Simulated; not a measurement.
# Li2Mn2O4, PBEsol with spin-orbit coupling: a self-consistent calculation at fixed positions

Program: an electronic-structure code (development build), plane waves with its own PAW datasets. The cell matches entry 1513980 of the Crystallography Open Database, at 1.042 times its volume per atom.

## Input

Lengths are in Å, energies in eV and positions fractional. Keys for the starting density, mixing and convergence are left out.

```yaml
crystal:
  lattice:
    - [2.84498316, 0.0, 0.0]
    - [0.0, 4.61321218, 0.0]
    - [0.0, 0.0, 5.82684185]
  atoms:
    - { symbol: Li, position: [0.25, 0.25, 0.125] }
    - { symbol: Li, position: [0.75, 0.75, 0.875] }
    - { symbol: Mn, position: [0.25, 0.25, 0.643], spin: 4.5, spin_axis: [0.0, 0.0, 1.0] }
    - { symbol: Mn, position: [0.75, 0.75, 0.357], spin: -4.5, spin_axis: [0.0, 0.0, 1.0] }
    - { symbol: O, position: [0.25, 0.75, 0.136] }
    - { symbol: O, position: [0.75, 0.25, 0.864] }
    - { symbol: O, position: [0.25, 0.75, 0.6] }
    - { symbol: O, position: [0.75, 0.25, 0.4] }
kpoints:
  mp_grid: { grid: [6, 4, 3], shift: [0.0, 0.0, 0.5] }
magnetization:
  noncollinear: true
  spin_orbit: true
scf:
  occupations: { method: fermi_dirac, width: 0.0623 }
hamiltonian:
  pseudopotentials: { kind: paw_fr }
  xc: pbesol
basis:
  ecutwfc: 420
```

## Result

- Free energy: -10391.5807 eV per cell, -1298.9476 eV per atom (its zero depends on the PAW datasets)
- Energy extrapolated to zero smearing: -10391.5770 eV per cell
- Valence electrons: 60
- k-points at the start of the run: 26
- Spin: spinor wavefunctions
- Total spin moment of the cell: about (0.0, 0.0, 0.0) μB

Electrons near each atom are the smooth valence density's integral over a sphere (radii in Å: Li 1.40, Mn 1.40, O 0.95). The spheres may overlap, only waves up to 11 Å⁻¹ are summed, and the values aren't ionic charges. The spin moments are the program's own, under a smooth weight round each atom that overlaps its neighbours', so an atom can show some of a neighbour's spin and they needn't add up to the total.

| Atom | Electrons | Spin moment (x, y, z), μB |
|---|---|---|
| Li 1 | 3.18 | 0.00, 0.00, -0.01 |
| Li 2 | 3.18 | 0.00, 0.00, 0.01 |
| Mn 3 | 14.94 | 0.00, 0.00, 3.34 |
| Mn 4 | 14.94 | 0.00, 0.00, -3.34 |
| O 5 | 5.68 | 0.00, 0.00, -0.42 |
| O 6 | 5.68 | 0.00, 0.00, 0.42 |
| O 7 | 5.66 | 0.00, 0.00, -0.10 |
| O 8 | 5.66 | 0.00, 0.00, 0.10 |

Long-wave Fourier components of the smooth valence density, as its integral over the cell times exp(-iG·r), in electrons:

| h k l | d, Å | Re | Im |
|---|---|---|---|
| 0 0 1 | 5.827 | -14.6 | 0.00 |
| 0 1 1 | 3.617 | 16.4 | 0.00 |
| 0 1 -1 | 3.617 | -16.4 | 0.00 |
| 0 0 2 | 2.913 | -3.03 | 0.00 |
| 1 0 1 | 2.557 | 10.7 | 0.00 |
| 1 0 -1 | 2.557 | -10.7 | 0.00 |
| 0 1 2 | 2.463 | -6.02 | 0.00 |
| 0 1 -2 | 2.463 | 6.02 | 0.00 |
| 1 1 0 | 2.421 | -6.00 | 0.00 |
| 1 -1 0 | 2.421 | 6.00 | 0.00 |
| 0 2 0 | 2.307 | -34.6 | 0.00 |
| 1 1 1 | 2.236 | 7.09 | 0.00 |
| 1 1 -1 | 2.236 | 7.09 | 0.00 |
| 1 -1 1 | 2.236 | -7.09 | 0.00 |

This state isn't known to be the ground state.
